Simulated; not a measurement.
# PrSi2Ru3, r2SCAN: a self-consistent calculation at fixed positions

Program: an electronic-structure code (development build), plane waves with its own PAW datasets. The cell is a known structure type with other elements put in, at an estimated volume. It was generated, and needn't be a real material.

## Input

Lengths are in Å, energies in eV and positions fractional. Keys for the starting density, mixing and convergence are left out.

```yaml
crystal:
  lattice:
    - [3.011983, 5.216904, 0.0]
    - [-3.011983, 5.216904, 0.0]
    - [0.0, 0.0, 3.316826]
  atoms:
    - { symbol: Pr, position: [0.0, 0.0, 0.0] }
    - { symbol: Si, position: [0.3333, 0.3334, 0.0] }
    - { symbol: Si, position: [0.6666, 0.6667, 0.0] }
    - { symbol: Ru, position: [0.5, 0.5, 0.5] }
    - { symbol: Ru, position: [0.5, 0.0, 0.5] }
    - { symbol: Ru, position: [0.0, 0.5, 0.5] }
kpoints:
  mp_grid: { grid: [4, 4, 5], shift: [0.0, 0.0, 0.5] }
magnetization:
  spin_polarized: false
scf:
  occupations: { method: fermi_dirac }
  lower_state_search: standard
hamiltonian:
  pseudopotentials: { kind: paw }
  xc: r2scan
basis:
  ecutwfc: 500
```

## Result

- Free energy: -25901.5255 eV per cell, -4316.9209 eV per atom (its zero depends on the PAW datasets)
- Energy extrapolated to zero smearing: -25901.3573 eV per cell
- Valence electrons: 69
- k-points at the start of the run: 21
- Spin: not polarised

Electrons near each atom are the smooth valence density's integral over a sphere (radii in Å: Pr 1.40, Si 1.40, Ru 1.40). The spheres may overlap, only waves up to 11 Å⁻¹ are summed, and the values aren't ionic charges.

| Atom | Electrons |
|---|---|
| Pr 1 | 10.31 |
| Si 2 | 4.04 |
| Si 3 | 4.04 |
| Ru 4 | 15.34 |
| Ru 5 | 15.34 |
| Ru 6 | 15.34 |

Long-wave Fourier components of the smooth valence density, as the integral over the cell of the density times exp(-iG·r), in electrons:

| h k l | d, Å | Re | Im |
|---|---|---|---|
| 1 0 0 | 5.217 | -6.60 | 0.00 |
| 0 1 0 | 5.217 | -6.60 | 0.00 |
| 1 1 0 | 5.217 | -6.60 | 0.00 |
| 0 0 1 | 3.317 | -22.6 | 0.00 |
| 1 -1 0 | 3.012 | -2.18 | 0.00 |
| 2 1 0 | 3.012 | -2.18 | 0.00 |
| 1 2 0 | 3.012 | -2.18 | 0.00 |
| 1 0 1 | 2.799 | 13.2 | 0.00 |
| 1 0 -1 | 2.799 | 13.2 | 0.00 |
| 0 1 1 | 2.799 | 13.2 | 0.00 |
| 0 1 -1 | 2.799 | 13.2 | 0.00 |
| 1 1 1 | 2.799 | 13.2 | 0.00 |
| 1 1 -1 | 2.799 | 13.2 | 0.00 |
| 2 0 0 | 2.608 | 28.7 | 0.00 |

This state isn't known to be the ground state. Spin polarisation was switched off, and a magnetic state may lie much lower.
